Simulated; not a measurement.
# GdN, a composed functional: a self-consistent calculation at fixed positions

Program: an electronic-structure code (development build), plane waves with its own PAW datasets. The cell matches entry 9008638 of the Crystallography Open Database, at 1.015 times its volume per atom.

## Input

Lengths are in Å, energies in eV and positions fractional. Keys for the starting density, mixing and convergence are left out.

```yaml
crystal:
  lattice:
    - [0.0, 2.51201181, 2.51201181]
    - [2.51201181, 0.0, 2.51201181]
    - [2.51201181, 2.51201181, 0.0]
  atoms:
    - { symbol: Gd, position: [0.0, 0.0, 0.0] }
    - { symbol: "N", position: [0.5, 0.5, 0.5] }
kpoints:
  mp_grid: { grid: [6, 6, 6], shift: [0.0, 0.0, 0.0] }
magnetization:
  spin_polarized: false
scf:
  occupations: { method: gaussian, width: 0.0612 }
  lower_state_search: "off"
hamiltonian:
  pseudopotentials: { kind: paw }
  xc:
    exchange: { pbe: { weight: 1.0, kappa: 0.692, mu: 0.1368 } }
    correlation: pbe
basis:
  ecutwfc: 420
```

## Result

- Free energy: -9604.5924 eV per cell, -4802.2962 eV per atom (its zero depends on the PAW datasets)
- Energy extrapolated to zero smearing: -9604.5552 eV per cell
- Valence electrons: 23
- k-points at the start of the run: 16
- Spin: not polarised

Electrons near each atom are the smooth valence density's integral over a sphere (radii in Å: Gd 1.40, N 1.02). The spheres may overlap, only waves up to 11 Å⁻¹ are summed, and the values aren't ionic charges.

| Atom | Electrons |
|---|---|
| Gd 1 | 15.89 |
| N 2 | 4.68 |

Long-wave Fourier components of the smooth valence density, as its integral over the cell times exp(-iG·r), in electrons:

| h k l | d, Å | Re | Im |
|---|---|---|---|
| 0 0 1 | 2.901 | 6.85 | 0.00 |
| 0 1 0 | 2.901 | 6.85 | 0.00 |
| 1 0 0 | 2.901 | 6.85 | 0.00 |
| 1 1 1 | 2.901 | 6.85 | 0.00 |
| 0 1 1 | 2.512 | 11.7 | 0.00 |
| 1 0 1 | 2.512 | 11.7 | 0.00 |
| 1 1 0 | 2.512 | 11.7 | 0.00 |
| 0 1 -1 | 1.776 | 6.84 | 0.00 |
| 1 0 -1 | 1.776 | 6.84 | 0.00 |
| 1 1 2 | 1.776 | 6.84 | 0.00 |
| 1 2 1 | 1.776 | 6.84 | 0.00 |
| 1 -1 0 | 1.776 | 6.84 | 0.00 |
| 2 1 1 | 1.776 | 6.84 | 0.00 |
| 0 1 2 | 1.515 | 2.74 | 0.00 |

This state isn't known to be the ground state.
